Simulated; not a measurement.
# In2CdSe4, PBE: a self-consistent calculation at fixed positions

Program: an electronic-structure code (development build), plane waves with its own PAW datasets. The cell is a known structure type with other elements put in, then strained and with its atoms displaced. It was generated, and needn't be a real material.

## Input

Lengths are in Å, energies in eV and positions fractional. Keys for the starting density, mixing and convergence are left out.

```yaml
crystal:
  lattice:
    - [-0.064784, 5.987198, -0.006498]
    - [5.83311, -0.064784, 0.079314]
    - [2.804874, 2.967703, -5.917104]
  atoms:
    - { symbol: In, position: [0.508237, 0.514256, 0.992985] }
    - { symbol: In, position: [0.762594, 0.255275, 0.499431] }
    - { symbol: Cd, position: [0.011062, 0.983373, 0.004881] }
    - { symbol: Se, position: [0.39057, 0.380419, 0.742005] }
    - { symbol: Se, position: [0.608698, 0.118996, 0.269601] }
    - { symbol: Se, position: [0.8625, 0.871514, 0.758323] }
    - { symbol: Se, position: [0.142987, 0.626555, 0.248062] }
kpoints:
  mp_grid: { grid: [4, 4, 3], shift: [0.5, 0.5, 0.5] }
magnetization:
  spin_polarized: false
scf:
  occupations: { method: fermi_dirac }
  lower_state_search: "off"
hamiltonian:
  pseudopotentials: { kind: paw }
  xc: pbe
basis:
  ecutwfc: 420
```

## Result

- Free energy: -41329.9392 eV per cell, -5904.2770 eV per atom (its zero depends on the PAW datasets)
- Energy extrapolated to zero smearing: -41329.9392 eV per cell
- Valence electrons: 110
- k-points at the start of the run: 24
- Spin: not polarised

Electrons near each atom are the smooth valence density's integral over a sphere (radii in Å: In 1.40, Cd 1.40, Se 1.40). The spheres may overlap, only waves up to 11 Å⁻¹ are summed, and the values aren't ionic charges.

| Atom | Electrons |
|---|---|
| In 1 | 11.61 |
| In 2 | 11.58 |
| Cd 3 | 18.80 |
| Se 4 | 15.10 |
| Se 5 | 15.02 |
| Se 6 | 15.17 |
| Se 7 | 15.13 |

Long-wave Fourier components of the smooth valence density, as its integral over the cell times exp(-iG·r), in electrons:

| h k l | d, Å | Re | Im |
|---|---|---|---|
| 0 0 1 | 5.952 | 16.1 | -0.04 |
| 1 0 1 | 5.352 | 4.41 | -12.0 |
| 1 0 0 | 5.344 | 3.66 | 9.43 |
| 0 1 0 | 5.293 | 6.26 | -6.67 |
| 0 1 1 | 5.181 | 6.62 | 13.4 |
| 1 -1 0 | 4.223 | 15.7 | -1.58 |
| 1 1 1 | 4.132 | 15.7 | -0.60 |
| 1 -1 1 | 3.478 | 33.1 | 44.9 |
| 1 1 0 | 3.423 | 31.3 | 45.3 |
| 1 -1 -1 | 3.411 | 31.8 | -49.2 |
| 1 1 2 | 3.366 | 28.0 | -48.4 |
| 0 1 -1 | 3.322 | 6.15 | 13.7 |
| 1 0 2 | 3.310 | 5.89 | 5.62 |
| 1 0 -1 | 3.305 | 10.8 | -8.15 |

This state isn't known to be the ground state.
